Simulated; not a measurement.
# SnPtTi, PBE: a self-consistent calculation at fixed positions

Program: an electronic-structure code (development build), plane waves with its own PAW datasets. The cell is a crystal's, with a point defect. It was generated, and needn't be a real material.

## Input

Lengths are in Å, energies in eV and positions fractional. Keys for the starting density, mixing and convergence are left out.

```yaml
crystal:
  lattice:
    - [-5.9e-05, 3.163567, 3.166125]
    - [3.165087, 0.006589, 3.159477]
    - [3.169284, 3.161116, 0.002391]
  atoms:
    - { symbol: Sn, position: [0.536138, 0.524256, 0.516086] }
    - { symbol: Pt, position: [0.88966, 0.056646, 0.001082] }
    - { symbol: Ti, position: [0.173963, 0.289178, 0.269274] }
kpoints:
  mp_grid: { grid: [5, 5, 5], shift: [0.0, 0.5, 0.5] }
magnetization:
  spin_polarized: false
scf:
  occupations: { method: fermi_dirac, width: 0.0141 }
  lower_state_search: "off"
hamiltonian:
  pseudopotentials: { kind: paw }
  xc: pbe
basis:
  ecutwfc: 420
```

## Result

- Free energy: -21046.7873 eV per cell, -7015.5958 eV per atom (its zero depends on the PAW datasets)
- Energy extrapolated to zero smearing: -21046.7862 eV per cell
- Valence electrons: 44
- k-points at the start of the run: 63
- Spin: not polarised

Electrons near each atom are the smooth valence density's integral over a sphere (radii in Å: Sn 1.40, Pt 1.40, Ti 1.40). The spheres may overlap, only waves up to 11 Å⁻¹ are summed, and the values aren't ionic charges.

| Atom | Electrons |
|---|---|
| Sn 1 | 12.51 |
| Pt 2 | 16.98 |
| Ti 3 | 11.10 |

Long-wave Fourier components of the smooth valence density, as the integral over the cell of the density times exp(-iG·r), in electrons:

| h k l | d, Å | Re | Im |
|---|---|---|---|
| 1 0 0 | 3.655 | 4.42 | 2.91 |
| 1 1 1 | 3.655 | 2.64 | 16.8 |
| 0 0 1 | 3.652 | 2.25 | -7.38 |
| 0 1 0 | 3.645 | 0.48 | -11.0 |
| 0 1 1 | 3.167 | 11.8 | -3.42 |
| 1 1 0 | 3.162 | 11.2 | -1.14 |
| 1 0 1 | 3.159 | 9.69 | 1.83 |
| 1 0 -1 | 2.239 | 16.2 | 7.21 |
| 1 1 2 | 2.238 | 17.9 | -0.95 |
| 2 1 1 | 2.238 | 13.1 | 5.64 |
| 1 2 1 | 2.236 | 18.0 | -4.53 |
| 1 -1 0 | 2.235 | 13.8 | 9.74 |
| 0 1 -1 | 2.232 | 18.6 | -3.60 |
| 0 1 2 | 1.910 | 2.96 | 3.55 |

This state isn't known to be the ground state.
